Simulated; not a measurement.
# CuP, r2SCAN: a self-consistent calculation at fixed positions

Program: an electronic-structure code (development build), plane waves with its own PAW datasets. The cell is a known structure type with other elements put in, then strained and with its atoms displaced. It was generated, and needn't be a real material.

## Input

Lengths are in Å, energies in eV and positions fractional. Keys for the starting density, mixing and convergence are left out.

```yaml
crystal:
  lattice:
    - [-0.036837, 2.537616, 2.444666]
    - [2.528996, -0.010027, 2.417856]
    - [2.506323, 2.488132, 0.012647]
  atoms:
    - { symbol: Cu, position: [0.957971, 0.945031, 0.078497] }
    - { symbol: P, position: [0.492935, 0.514014, 0.504098] }
kpoints:
  mp_grid: { grid: [6, 6, 6], shift: [0.5, 0.5, 0.5] }
magnetization:
  spin_polarized: false
scf:
  occupations: { method: fermi_dirac }
  lower_state_search: "off"
hamiltonian:
  pseudopotentials: { kind: paw }
  xc: r2scan
basis:
  ecutwfc: 500
```

## Result

- Free energy: -7389.7447 eV per cell, -3694.8724 eV per atom (its zero depends on the PAW datasets)
- Energy extrapolated to zero smearing: -7389.7285 eV per cell
- Valence electrons: 24
- k-points at the start of the run: 108
- Spin: not polarised

Electrons near each atom are the smooth valence density's integral over a sphere (radii in Å: Cu 1.40, P 1.39). The spheres may overlap, only waves up to 11 Å⁻¹ are summed, and the values aren't ionic charges.

| Atom | Electrons |
|---|---|
| Cu 1 | 18.68 |
| P 2 | 4.48 |

Long-wave Fourier components of the smooth valence density, as its integral over the cell times exp(-iG·r), in electrons:

| h k l | d, Å | Re | Im |
|---|---|---|---|
| 1 0 0 | 2.920 | 12.2 | 3.70 |
| 0 1 0 | 2.877 | 11.8 | 5.01 |
| 1 1 1 | 2.865 | 12.6 | 1.78 |
| 0 0 1 | 2.845 | 10.9 | -6.72 |
| 0 1 1 | 2.535 | 14.2 | -2.09 |
| 1 0 1 | 2.517 | 14.0 | -3.01 |
| 1 1 0 | 2.425 | 11.5 | 7.44 |
| 1 -1 0 | 1.808 | 10.5 | -0.84 |
| 1 1 2 | 1.766 | 9.53 | -3.76 |
| 2 1 1 | 1.760 | 9.44 | 3.79 |
| 1 0 -1 | 1.757 | 7.38 | 6.99 |
| 1 2 1 | 1.748 | 9.04 | 4.52 |
| 0 1 -1 | 1.733 | 6.67 | 7.46 |
| 1 -1 -1 | 1.536 | 8.26 | 3.59 |

This state isn't known to be the ground state.
